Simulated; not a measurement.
# LiB15N16, PBE: a self-consistent calculation at fixed positions

Program: an electronic-structure code (development build), plane waves with its own PAW datasets. The cell is a crystal's, with a point defect. It was generated, and needn't be a real material.

## Input

Lengths are in Å, energies in eV and positions fractional. Keys for the starting density, mixing and convergence are left out.

```yaml
crystal:
  lattice:
    - [-3.63574877, 3.63574877, 3.63574877]
    - [3.63574877, -3.63574877, 3.63574877]
    - [3.63574877, 3.63574877, -3.63574877]
  atoms:
    - { symbol: Li, position: [0.0, 0.0, 0.0] }
    - { symbol: B, position: [0.0, 0.25, 0.75] }
    - { symbol: B, position: [0.0, 0.5, 0.5] }
    - { symbol: B, position: [0.0, 0.75, 0.25] }
    - { symbol: B, position: [0.25, 0.0, 0.75] }
    - { symbol: B, position: [0.25, 0.25, 0.5] }
    - { symbol: B, position: [0.25, 0.5, 0.25] }
    - { symbol: B, position: [0.25, 0.75, 0.0] }
    - { symbol: B, position: [0.5, 0.0, 0.5] }
    - { symbol: B, position: [0.5, 0.25, 0.25] }
    - { symbol: B, position: [0.5, 0.5, 0.0] }
    - { symbol: B, position: [0.5, 0.75, 0.75] }
    - { symbol: B, position: [0.75, 0.0, 0.25] }
    - { symbol: B, position: [0.75, 0.25, 0.0] }
    - { symbol: B, position: [0.75, 0.5, 0.75] }
    - { symbol: B, position: [0.75, 0.75, 0.5] }
    - { symbol: "N", position: [0.263672472, 0.263672472, 0.263672472], spin: 0.25 }
    - { symbol: "N", position: [0.25, 0.5, 0.0] }
    - { symbol: "N", position: [0.25, 0.75, 0.75] }
    - { symbol: "N", position: [0.25, 0.0, 0.5] }
    - { symbol: "N", position: [0.5, 0.25, 0.0] }
    - { symbol: "N", position: [0.5, 0.5, 0.75] }
    - { symbol: "N", position: [0.5, 0.75, 0.5] }
    - { symbol: "N", position: [0.5, 0.0, 0.25] }
    - { symbol: "N", position: [0.75, 0.25, 0.75] }
    - { symbol: "N", position: [0.75, 0.5, 0.5] }
    - { symbol: "N", position: [0.75, 0.75, 0.25] }
    - { symbol: "N", position: [0.736327528, 0.0, 0.0], spin: 0.25 }
    - { symbol: "N", position: [0.0, 0.25, 0.5] }
    - { symbol: "N", position: [0.0, 0.5, 0.25] }
    - { symbol: "N", position: [0.0, 0.736327528, 0.0], spin: 0.25 }
    - { symbol: "N", position: [0.0, 0.0, 0.736327528], spin: 0.25 }
kpoints:
  mp_grid: { grid: [4, 4, 4], shift: [0.5, 0.5, 0.5] }
magnetization:
  spin_polarized: true
scf:
  occupations: { method: gaussian, width: 0.0774 }
hamiltonian:
  pseudopotentials: { kind: paw }
  xc: pbe
basis:
  ecutwfc: 420
total_charge: -1
```

## Result

- Free energy: -8707.4947 eV per cell, -272.1092 eV per atom (its zero depends on the PAW datasets)
- Energy extrapolated to zero smearing: -8707.4901 eV per cell
- Valence electrons: 129
- k-points at the start of the run: 6
- Spin: collinear
- Total spin moment of the cell: about 1.0 μB

Electrons near each atom are the smooth valence density's integral over a sphere (radii in Å: Li 1.40, B 1.15, N 1.02). The spheres may overlap, only waves up to 11 Å⁻¹ are summed, and the values aren't ionic charges. The spin moments are the program's own, from other spheres that don't overlap.

| Atom | Electrons | Spin moment, μB |
|---|---|---|
| Li 1 | 6.96 | 0.02 |
| B 2 | 4.28 | 0.00 |
| B 3 | 4.24 | 0.00 |
| B 4 | 4.28 | 0.00 |
| B 5 | 4.28 | 0.00 |
| B 6 | 4.28 | 0.00 |
| B 7 | 4.28 | 0.00 |
| B 8 | 4.28 | 0.00 |
| B 9 | 4.24 | 0.00 |
| B 10 | 4.28 | 0.00 |
| B 11 | 4.24 | 0.00 |
| B 12 | 4.28 | 0.00 |
| B 13 | 4.28 | 0.00 |
| B 14 | 4.28 | 0.00 |
| B 15 | 4.28 | 0.00 |
| B 16 | 4.28 | 0.00 |
| N 17 | 5.43 | 0.10 |
| N 18 | 5.48 | 0.02 |
| N 19 | 5.48 | 0.02 |
| N 20 | 5.48 | 0.02 |
| N 21 | 5.48 | 0.02 |
| N 22 | 5.48 | 0.02 |
| N 23 | 5.48 | 0.02 |
| N 24 | 5.48 | 0.02 |
| N 25 | 5.48 | 0.02 |
| N 26 | 5.48 | 0.02 |
| N 27 | 5.48 | 0.02 |
| N 28 | 5.43 | 0.10 |
| N 29 | 5.48 | 0.02 |
| N 30 | 5.48 | 0.02 |
| N 31 | 5.43 | 0.10 |
| N 32 | 5.43 | 0.10 |

Long-wave Fourier components of the smooth valence density, as its integral over the cell times exp(-iG·r), in electrons:

| h k l | d, Å | Re | Im |
|---|---|---|---|
| 0 0 1 | 5.142 | -0.28 | 0.00 |
| 0 1 0 | 5.142 | -0.28 | 0.00 |
| 0 1 -1 | 5.142 | -0.28 | 0.00 |
| 1 0 0 | 5.142 | -0.28 | 0.00 |
| 1 0 -1 | 5.142 | -0.28 | 0.00 |
| 1 -1 0 | 5.142 | -0.28 | 0.00 |
| 1 1 -1 | 3.636 | -0.77 | 0.00 |
| 1 -1 1 | 3.636 | -0.77 | 0.00 |
| 1 -1 -1 | 3.636 | -0.77 | 0.00 |
| 0 1 -2 | 2.969 | 0.21 | 0.68 |
| 0 2 -1 | 2.969 | 0.21 | -0.68 |
| 1 0 -2 | 2.969 | 0.21 | 0.68 |
| 0 1 1 | 2.969 | 0.21 | 0.68 |
| 1 0 1 | 2.969 | 0.21 | 0.68 |

This state isn't known to be the ground state.
